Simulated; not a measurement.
# Ga3Mg3Sr3, r2SCAN with spin-orbit coupling: a self-consistent calculation at fixed positions

Program: an electronic-structure code (development build), plane waves with its own PAW datasets. The cell is a known structure type with other elements put in, then strained and with its atoms displaced. It was generated, and needn't be a real material.

## Input

Lengths are in Å, energies in eV and positions fractional. Keys for the starting density, mixing and convergence are left out.

```yaml
crystal:
  lattice:
    - [3.630209, 6.621774, -0.093856]
    - [-3.854982, 6.751546, 0.039648]
    - [-0.080667, -0.018911, 4.704307]
  atoms:
    - { symbol: Ga, position: [0.014771, 0.965674, 0.970187] }
    - { symbol: Ga, position: [0.318446, 0.330599, 0.462698] }
    - { symbol: Ga, position: [0.709677, 0.616444, 0.528474] }
    - { symbol: Mg, position: [0.779499, 0.205118, 0.459445] }
    - { symbol: Mg, position: [0.220788, 0.03411, 0.495487] }
    - { symbol: Mg, position: [0.986449, 0.776648, 0.455735] }
    - { symbol: Sr, position: [0.430261, 0.575385, 0.970138] }
    - { symbol: Sr, position: [0.547888, 0.044471, 0.950212] }
    - { symbol: Sr, position: [0.95908, 0.47745, 0.982029] }
kpoints:
  mp_grid: { grid: [3, 3, 4], shift: [0.0, 0.5, 0.0] }
magnetization:
  noncollinear: true
  spin_orbit: true
scf:
  occupations: { method: fermi_dirac }
hamiltonian:
  pseudopotentials: { kind: paw_fr }
  xc: r2scan
basis:
  ecutwfc: 500
```

## Result

- Free energy: -27796.1653 eV per cell, -3088.4628 eV per atom (its zero depends on the PAW datasets)
- Energy extrapolated to zero smearing: -27796.0569 eV per cell
- Valence electrons: 99
- k-points at the start of the run: 19
- Spin: spinor wavefunctions, with every site's spin moment under 0.01 μB

Electrons near each atom are the smooth valence density's integral over a sphere (radii in Å: Ga 1.40, Mg 1.40, Sr 1.40). The spheres may overlap, only waves up to 11 Å⁻¹ are summed, and the values aren't ionic charges.

| Atom | Electrons |
|---|---|
| Ga 1 | 12.00 |
| Ga 2 | 12.01 |
| Ga 3 | 12.03 |
| Mg 4 | 8.91 |
| Mg 5 | 8.85 |
| Mg 6 | 8.92 |
| Sr 7 | 8.05 |
| Sr 8 | 8.07 |
| Sr 9 | 8.17 |

Long-wave Fourier components of the smooth valence density, as its integral over the cell times exp(-iG·r), in electrons:

| h k l | d, Å | Re | Im |
|---|---|---|---|
| 1 1 0 | 6.684 | 2.53 | 2.38 |
| 0 1 0 | 6.624 | 2.34 | -1.30 |
| 1 0 0 | 6.433 | 9.03 | 1.39 |
| 0 0 1 | 4.702 | -15.2 | 1.02 |
| 1 2 0 | 3.887 | 19.2 | 5.99 |
| 0 1 1 | 3.884 | 2.23 | 6.67 |
| 1 1 -1 | 3.862 | 3.68 | 3.03 |
| 1 0 -1 | 3.860 | 3.69 | 0.84 |
| 1 1 1 | 3.829 | 13.2 | 1.63 |
| 0 1 -1 | 3.787 | 9.18 | 5.31 |
| 2 1 0 | 3.771 | 17.0 | 4.14 |
| 1 -1 0 | 3.739 | 18.4 | -15.1 |
| 1 0 1 | 3.735 | -0.54 | -3.56 |
| 2 2 0 | 3.342 | 4.38 | 2.71 |

This state isn't known to be the ground state.
